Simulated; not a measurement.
# Br2, r2SCAN: a self-consistent calculation at fixed positions

Program: an electronic-structure code (development build), plane waves with its own PAW datasets. The system is an isolated atom, molecule or cluster in a periodic box.

## Input

Lengths are in Å, energies in eV and positions fractional. Keys for the starting density, mixing and convergence are left out.

```yaml
crystal:
  lattice:
    - [9.639335, 0.0, 0.0]
    - [0.0, 12.552677, 0.0]
    - [0.0, 0.0, 9.872042]
  atoms:
    - { symbol: Br, position: [0.229498, 0.542136, 0.895681] }
    - { symbol: Br, position: [0.226847, 0.417378, 0.7356] }
kpoints:
  mp_grid: { grid: [1, 1, 1], shift: [0.0, 0.0, 0.0] }
magnetization:
  spin_polarized: false
scf:
  occupations: { method: fermi_dirac, width: 0.0275 }
  lower_state_search: "off"
hamiltonian:
  pseudopotentials: { kind: paw }
  xc: r2scan
basis:
  ecutwfc: 500
```

## Result

- Free energy: -5585.3233 eV per cell, -2792.6616 eV per atom (its zero depends on the PAW datasets)
- Energy extrapolated to zero smearing: -5585.3233 eV per cell
- Valence electrons: 14
- k-points at the start of the run: 1
- Spin: not polarised

Electrons near each atom are the smooth valence density's integral over a sphere (radii in Å: Br 1.40). The spheres may overlap, only waves up to 11 Å⁻¹ are summed, and the values aren't ionic charges.

| Atom | Electrons |
|---|---|
| Br 1 | 6.09 |
| Br 2 | 6.09 |

Long-wave Fourier components of the smooth valence density, as its integral over the cell times exp(-iG·r), in electrons:

| h k l | d, Å | Re | Im |
|---|---|---|---|
| 0 1 0 | 12.553 | -12.2 | -1.56 |
| 0 0 1 | 9.872 | 4.53 | 10.3 |
| 1 0 0 | 9.639 | 1.74 | -12.6 |
| 0 1 1 | 7.760 | -2.18 | -7.42 |
| 0 1 -1 | 7.760 | -6.19 | 10.3 |
| 1 1 0 | 7.645 | -2.92 | 10.8 |
| 1 -1 0 | 7.645 | -0.11 | 11.2 |
| 1 0 1 | 6.897 | 9.86 | -2.79 |
| 1 0 -1 | 6.897 | -8.82 | -5.40 |
| 0 2 0 | 6.276 | 7.84 | 2.04 |
| 1 1 1 | 6.045 | -6.92 | 1.03 |
| 1 1 -1 | 6.045 | 8.56 | 6.88 |
| 1 -1 1 | 6.045 | -10.1 | 4.30 |
| 1 -1 -1 | 6.045 | 6.51 | 2.93 |

This state isn't known to be the ground state.
